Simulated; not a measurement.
# Cu2Zr4Sb6, PBE: a self-consistent calculation at fixed positions

Program: an electronic-structure code (development build), plane waves with its own PAW datasets. The cell is strained, with displaced atoms. It was generated, and needn't be a real material.

## Input

Lengths are in Å, energies in eV and positions fractional. Keys for the starting density, mixing and convergence are left out.

```yaml
crystal:
  lattice:
    - [8.056401, 0.102344, 0.00917]
    - [0.051172, 4.022672, 0.030621]
    - [0.01012, 0.067585, 8.971288]
  atoms:
    - { symbol: Cu, position: [0.020684, 0.983642, 0.007337] }
    - { symbol: Cu, position: [0.503126, 0.044529, 0.977994] }
    - { symbol: Zr, position: [0.973509, 0.479032, 0.763331] }
    - { symbol: Zr, position: [0.463107, 0.430387, 0.718724] }
    - { symbol: Zr, position: [0.260626, 0.975421, 0.227773] }
    - { symbol: Zr, position: [0.765137, 0.953057, 0.2752] }
    - { symbol: Sb, position: [0.263673, 0.498098, 0.988963] }
    - { symbol: Sb, position: [0.739548, 0.423204, 0.001946] }
    - { symbol: Sb, position: [0.997565, 0.428894, 0.378797] }
    - { symbol: Sb, position: [0.514186, 0.471158, 0.346438] }
    - { symbol: Sb, position: [0.2649, 0.995822, 0.613278] }
    - { symbol: Sb, position: [0.763467, 0.069578, 0.639701] }
kpoints:
  mp_grid: { grid: [3, 5, 2], shift: [0.0, 0.5, 0.0] }
magnetization:
  spin_polarized: false
scf:
  occupations: { method: fermi_dirac }
  lower_state_search: "off"
hamiltonian:
  pseudopotentials: { kind: paw }
  xc: pbe
basis:
  ecutwfc: 420
```

## Result

- Free energy: -68895.4448 eV per cell, -5741.2871 eV per atom (its zero depends on the PAW datasets)
- Energy extrapolated to zero smearing: -68895.3139 eV per cell
- Valence electrons: 176
- k-points at the start of the run: 16
- Spin: not polarised

Electrons near each atom are the smooth valence density's integral over a sphere (radii in Å: Cu 1.40, Zr 1.40, Sb 1.40). The spheres may overlap, only waves up to 11 Å⁻¹ are summed, and the values aren't ionic charges.

| Atom | Electrons |
|---|---|
| Cu 1 | 18.41 |
| Cu 2 | 18.53 |
| Zr 3 | 9.98 |
| Zr 4 | 10.06 |
| Zr 5 | 9.91 |
| Zr 6 | 9.95 |
| Sb 7 | 13.26 |
| Sb 8 | 13.19 |
| Sb 9 | 13.13 |
| Sb 10 | 13.17 |
| Sb 11 | 13.22 |
| Sb 12 | 13.23 |

Long-wave Fourier components of the smooth valence density, as its integral over the cell times exp(-iG·r), in electrons:

| h k l | d, Å | Re | Im |
|---|---|---|---|
| 0 0 1 | 8.970 | 25.4 | 1.23 |
| 1 0 0 | 8.054 | -1.87 | -1.25 |
| 1 0 1 | 5.999 | -0.26 | -5.10 |
| 1 0 -1 | 5.987 | -2.33 | -1.87 |
| 0 0 2 | 4.485 | 19.5 | 2.36 |
| 2 0 0 | 4.027 | 9.39 | 6.55 |
| 0 1 0 | 4.021 | 11.7 | -20.0 |
| 1 0 2 | 3.922 | -3.06 | -5.77 |
| 1 0 -2 | 3.915 | 7.10 | -4.40 |
| 0 1 1 | 3.690 | 16.9 | 1.68 |
| 2 0 1 | 3.677 | 3.35 | -8.45 |
| 2 0 -1 | 3.671 | 18.2 | -4.59 |
| 0 1 -1 | 3.649 | 4.23 | -2.60 |
| 1 1 0 | 3.635 | 10.2 | 2.99 |

This state isn't known to be the ground state.
